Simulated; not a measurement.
# DyBr6LiRb2, a composed functional: a self-consistent calculation at fixed positions

Program: an electronic-structure code (development build), plane waves with its own PAW datasets. The cell is strained, with displaced atoms. It was generated, and needn't be a real material.

## Input

Lengths are in Å, energies in eV and positions fractional. Keys for the starting density, mixing and convergence are left out.

```yaml
crystal:
  lattice:
    - [0.044006, 7.643489, -0.056132]
    - [7.333991, 0.044006, -0.026507]
    - [3.70799, 3.883964, -5.40419]
  atoms:
    - { symbol: Dy, position: [0.994029, 0.024939, 0.989509] }
    - { symbol: Br, position: [0.254795, 0.254606, 0.48367] }
    - { symbol: Br, position: [0.744314, 0.753628, 0.494055] }
    - { symbol: Li, position: [0.502587, 0.482831, 0.01039] }
    - { symbol: Br, position: [0.24701, 0.247523, 0.991109] }
    - { symbol: Br, position: [0.252811, 0.74883, 0.007494] }
    - { symbol: Br, position: [0.760441, 0.754451, 0.985883] }
    - { symbol: Br, position: [0.75034, 0.251036, 0.996228] }
    - { symbol: Rb, position: [0.757132, 0.243037, 0.496306] }
    - { symbol: Rb, position: [0.253891, 0.738901, 0.509358] }
kpoints:
  mp_grid: { grid: [3, 3, 4], shift: [0.0, 0.0, 0.0] }
magnetization:
  spin_polarized: false
scf:
  occupations: { method: fermi_dirac }
  lower_state_search: standard
hamiltonian:
  pseudopotentials: { kind: paw }
  xc: { exchange: r2scan, correlation: pbesol }
basis:
  ecutwfc: 500
```

## Result

- Free energy: -34214.1182 eV per cell, -3421.4118 eV per atom (its zero depends on the PAW datasets)
- Energy extrapolated to zero smearing: -34213.9871 eV per cell
- Valence electrons: 83
- k-points at the start of the run: 19
- Spin: not polarised

Electrons near each atom are the smooth valence density's integral over a sphere (radii in Å: Dy 1.40, Br 1.40, Li 1.40, Rb 1.40). The spheres may overlap, only waves up to 11 Å⁻¹ are summed, and the values aren't ionic charges.

| Atom | Electrons |
|---|---|
| Dy 1 | 17.94 |
| Br 2 | 6.21 |
| Br 3 | 6.19 |
| Li 4 | 2.64 |
| Br 5 | 6.24 |
| Br 6 | 6.17 |
| Br 7 | 6.20 |
| Br 8 | 6.29 |
| Rb 9 | 7.45 |
| Rb 10 | 7.45 |

Long-wave Fourier components of the smooth valence density, as its integral over the cell times exp(-iG·r), in electrons:

| h k l | d, Å | Re | Im |
|---|---|---|---|
| 1 0 1 | 6.268 | 15.1 | 1.93 |
| 1 0 0 | 6.181 | 15.0 | 0.63 |
| 0 1 1 | 6.074 | 14.4 | -1.60 |
| 0 1 0 | 6.034 | 14.5 | -2.83 |
| 0 0 1 | 5.362 | 16.3 | 1.07 |
| 1 1 1 | 5.323 | 16.3 | -1.07 |
| 1 -1 0 | 5.261 | 16.0 | 4.38 |
| 2 0 1 | 3.821 | 18.7 | 1.58 |
| 1 1 2 | 3.807 | 18.9 | -2.26 |
| 1 -1 1 | 3.765 | 18.2 | 2.00 |
| 1 1 0 | 3.749 | 18.6 | -0.94 |
| 1 -1 -1 | 3.746 | 18.5 | 0.58 |
| 0 2 1 | 3.667 | 18.1 | -2.47 |
| 2 1 2 | 3.261 | 9.89 | 0.79 |

This state isn't known to be the ground state.
